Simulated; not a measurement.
# Nb2ZrO3, PBE with spin-orbit coupling: a self-consistent calculation at fixed positions

Program: an electronic-structure code (development build), plane waves with its own PAW datasets. The cell is a known structure type with other elements put in, then strained and with its atoms displaced. It was generated, and needn't be a real material.

## Input

Lengths are in Å, energies in eV and positions fractional. Keys for the starting density, mixing and convergence are left out.

```yaml
crystal:
  lattice:
    - [2.766286, 4.767073, 0.011974]
    - [-2.769572, 4.76897, -0.004305]
    - [0.010946, 0.002978, 3.707167]
  atoms:
    - { symbol: Nb, position: [0.346535, 0.338398, 0.481348], spin: 1, spin_axis: [0.00295, 0.0008, 1.0] }
    - { symbol: Nb, position: [0.65758, 0.698564, 0.534144], spin: 1, spin_axis: [0.00295, 0.0008, 1.0] }
    - { symbol: Zr, position: [0.992382, 0.983369, 0.045069] }
    - { symbol: O, position: [0.499038, 0.520416, 0.008044] }
    - { symbol: O, position: [0.504834, 0.023849, 0.981741] }
    - { symbol: O, position: [0.95396, 0.508739, 0.988272] }
kpoints:
  mp_grid: { grid: [4, 4, 5], shift: [0.0, 0.0, 0.5] }
magnetization:
  noncollinear: true
  spin_orbit: true
scf:
  occupations: { method: fermi_dirac, width: 0.0821 }
hamiltonian:
  pseudopotentials: { kind: paw_fr }
  xc: pbe
basis:
  ecutwfc: 420
```

## Result

- Free energy: -14993.1282 eV per cell, -2498.8547 eV per atom (its zero depends on the PAW datasets)
- Energy extrapolated to zero smearing: -14993.0770 eV per cell
- Valence electrons: 56
- k-points at the start of the run: 80
- Spin: spinor wavefunctions, with every site's spin moment under 0.01 μB

Electrons near each atom are the smooth valence density's integral over a sphere (radii in Å: Nb 1.40, Zr 1.40, O 0.95). The spheres may overlap, only waves up to 11 Å⁻¹ are summed, and the values aren't ionic charges.

| Atom | Electrons |
|---|---|
| Nb 1 | 10.89 |
| Nb 2 | 10.97 |
| Zr 3 | 9.57 |
| O 4 | 5.53 |
| O 5 | 5.57 |
| O 6 | 5.53 |

Long-wave Fourier components of the smooth valence density, as its integral over the cell times exp(-iG·r), in electrons:

| h k l | d, Å | Re | Im |
|---|---|---|---|
| 0 1 0 | 4.789 | -4.87 | 2.06 |
| 1 0 0 | 4.786 | -7.72 | 2.24 |
| 1 1 0 | 4.768 | -6.39 | 1.68 |
| 0 0 1 | 3.707 | 5.16 | -0.50 |
| 1 0 1 | 2.939 | 6.20 | -0.25 |
| 0 1 -1 | 2.938 | 8.04 | 1.39 |
| 1 1 1 | 2.929 | 9.62 | -4.06 |
| 0 1 1 | 2.925 | 4.52 | -1.03 |
| 1 1 -1 | 2.924 | 5.55 | 2.20 |
| 1 0 -1 | 2.922 | 9.82 | 3.47 |
| 1 -1 0 | 2.768 | 13.2 | -0.48 |
| 1 2 0 | 2.757 | 12.8 | 1.63 |
| 2 1 0 | 2.756 | 13.3 | -3.12 |
| 0 2 0 | 2.394 | 8.93 | -0.10 |

This state isn't known to be the ground state.
